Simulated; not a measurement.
# Cu2F4, PBE +U: a self-consistent calculation at fixed positions

Program: an electronic-structure code (development build), plane waves with its own PAW datasets. The cell is a known structure type with other elements put in, at an estimated volume. It was generated, and needn't be a real material.

## Input

Lengths are in Å, energies in eV and positions fractional. Keys for the starting density, mixing and convergence are left out.

```yaml
crystal:
  lattice:
    - [4.75025431, 0.0, 0.0]
    - [0.0, 4.75025431, 0.0]
    - [0.0, 0.0, 3.12258763]
  atoms:
    - { symbol: Cu, position: [0.0, 0.0, 0.0], spin: 1.0 }
    - { symbol: Cu, position: [0.5, 0.5, 0.5], spin: 1.0 }
    - { symbol: F, position: [0.304, 0.304, 0.0] }
    - { symbol: F, position: [0.696, 0.696, 0.0] }
    - { symbol: F, position: [0.804, 0.196, 0.5] }
    - { symbol: F, position: [0.196, 0.804, 0.5] }
kpoints:
  mp_grid: { grid: [4, 4, 6], shift: [0.5, 0.5, 0.0] }
magnetization:
  spin_polarized: true
scf:
  occupations: { method: fermi_dirac }
hamiltonian:
  pseudopotentials: { kind: paw }
  xc: pbe
  hubbard:
    projectors: all-electron-ortho-atomic
    sites: [{ species: Cu, l: d, u_eff: 5.77 }]
basis:
  ecutwfc: 420
```

## Result

- Free energy: -16479.7649 eV per cell, -2746.6275 eV per atom (its zero depends on the PAW datasets)
- Energy extrapolated to zero smearing: -16479.7648 eV per cell
- Valence electrons: 66
- k-points at the start of the run: 48 (the crystal's symmetry wasn't imposed)
- Spin: collinear
- Total spin moment of the cell: about 0.0 μB

Electrons near each atom are the smooth valence density's integral over a sphere (radii in Å: Cu 1.40, F 0.96). The spheres may overlap, only waves up to 11 Å⁻¹ are summed, and the values aren't ionic charges. The spin moments are the program's own, from other spheres that don't overlap.

| Atom | Electrons | Spin moment, μB |
|---|---|---|
| Cu 1 | 18.54 | -0.82 |
| Cu 2 | 18.54 | 0.82 |
| F 3 | 6.73 | -0.03 |
| F 4 | 6.73 | -0.03 |
| F 5 | 6.73 | 0.03 |
| F 6 | 6.73 | 0.03 |

Long-wave Fourier components of the smooth valence density, as its integral over the cell times exp(-iG·r), in electrons:

| h k l | d, Å | Re | Im |
|---|---|---|---|
| 1 1 0 | 3.359 | 32.5 | 0.00 |
| 1 -1 0 | 3.359 | 32.5 | 0.00 |
| 0 1 1 | 2.609 | 20.1 | 0.00 |
| 0 1 -1 | 2.609 | 20.1 | 0.00 |
| 1 0 1 | 2.609 | 20.1 | 0.00 |
| 1 0 -1 | 2.609 | 20.1 | 0.00 |
| 0 2 0 | 2.375 | 11.0 | 0.00 |
| 2 0 0 | 2.375 | 11.0 | 0.00 |
| 1 1 1 | 2.287 | -16.1 | 0.00 |
| 1 1 -1 | 2.287 | -16.1 | 0.00 |
| 1 -1 1 | 2.287 | 16.1 | 0.00 |
| 1 -1 -1 | 2.287 | 16.1 | 0.00 |
| 1 2 0 | 2.124 | 10.2 | 0.00 |
| 1 -2 0 | 2.124 | -10.2 | 0.00 |

This state isn't known to be the ground state.
